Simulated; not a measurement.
# GeSm2, a composed functional: a self-consistent calculation at fixed positions

Program: an electronic-structure code (development build), plane waves with its own PAW datasets. The cell is a known structure type with other elements put in, at an estimated volume. It was generated, and needn't be a real material.

## Input

Lengths are in Å, energies in eV and positions fractional. Keys for the starting density, mixing and convergence are left out.

```yaml
crystal:
  lattice:
    - [0.0, 3.677961, 3.677961]
    - [3.677961, 0.0, 3.677961]
    - [3.677961, 3.677961, 0.0]
  atoms:
    - { symbol: Ge, position: [0.0, 0.0, 0.0] }
    - { symbol: Sm, position: [0.25, 0.25, 0.25] }
    - { symbol: Sm, position: [0.75, 0.75, 0.75] }
kpoints:
  mp_grid: { grid: [4, 4, 4], shift: [0.0, 0.0, 0.0] }
magnetization:
  spin_polarized: false
scf:
  occupations: { method: gaussian, width: 0.0338 }
  lower_state_search: "off"
hamiltonian:
  pseudopotentials: { kind: paw }
  xc: { exchange: { slater: 0.37, rpbe: 0.63 }, correlation: vwn5 }
basis:
  ecutwfc: 420
```

## Result

- Free energy: -20732.3089 eV per cell, -6910.7696 eV per atom (its zero depends on the PAW datasets)
- Energy extrapolated to zero smearing: -20732.2856 eV per cell
- Valence electrons: 46
- k-points at the start of the run: 8
- Spin: not polarised

Electrons near each atom are the smooth valence density's integral over a sphere (radii in Å: Ge 1.40, Sm 1.40). The spheres may overlap, only waves up to 11 Å⁻¹ are summed, and the values aren't ionic charges.

| Atom | Electrons |
|---|---|
| Ge 1 | 12.98 |
| Sm 2 | 13.67 |
| Sm 3 | 13.67 |

Long-wave Fourier components of the smooth valence density, as its integral over the cell times exp(-iG·r), in electrons:

| h k l | d, Å | Re | Im |
|---|---|---|---|
| 0 0 1 | 4.247 | 11.5 | 0.00 |
| 0 1 0 | 4.247 | 11.5 | 0.00 |
| 1 0 0 | 4.247 | 11.5 | 0.00 |
| 1 1 1 | 4.247 | 11.5 | 0.00 |
| 0 1 1 | 3.678 | -9.67 | 0.00 |
| 1 0 1 | 3.678 | -9.67 | 0.00 |
| 1 1 0 | 3.678 | -9.67 | 0.00 |
| 0 1 -1 | 2.601 | 23.9 | 0.00 |
| 1 0 -1 | 2.601 | 23.9 | 0.00 |
| 1 1 2 | 2.601 | 23.9 | 0.00 |
| 1 -1 0 | 2.601 | 23.9 | 0.00 |
| 1 2 1 | 2.601 | 23.9 | 0.00 |
| 2 1 1 | 2.601 | 23.9 | 0.00 |
| 0 1 2 | 2.218 | 7.77 | 0.00 |

A later search on this cell and these settings reached a state 52 meV per atom lower, so the state above isn't the ground state.
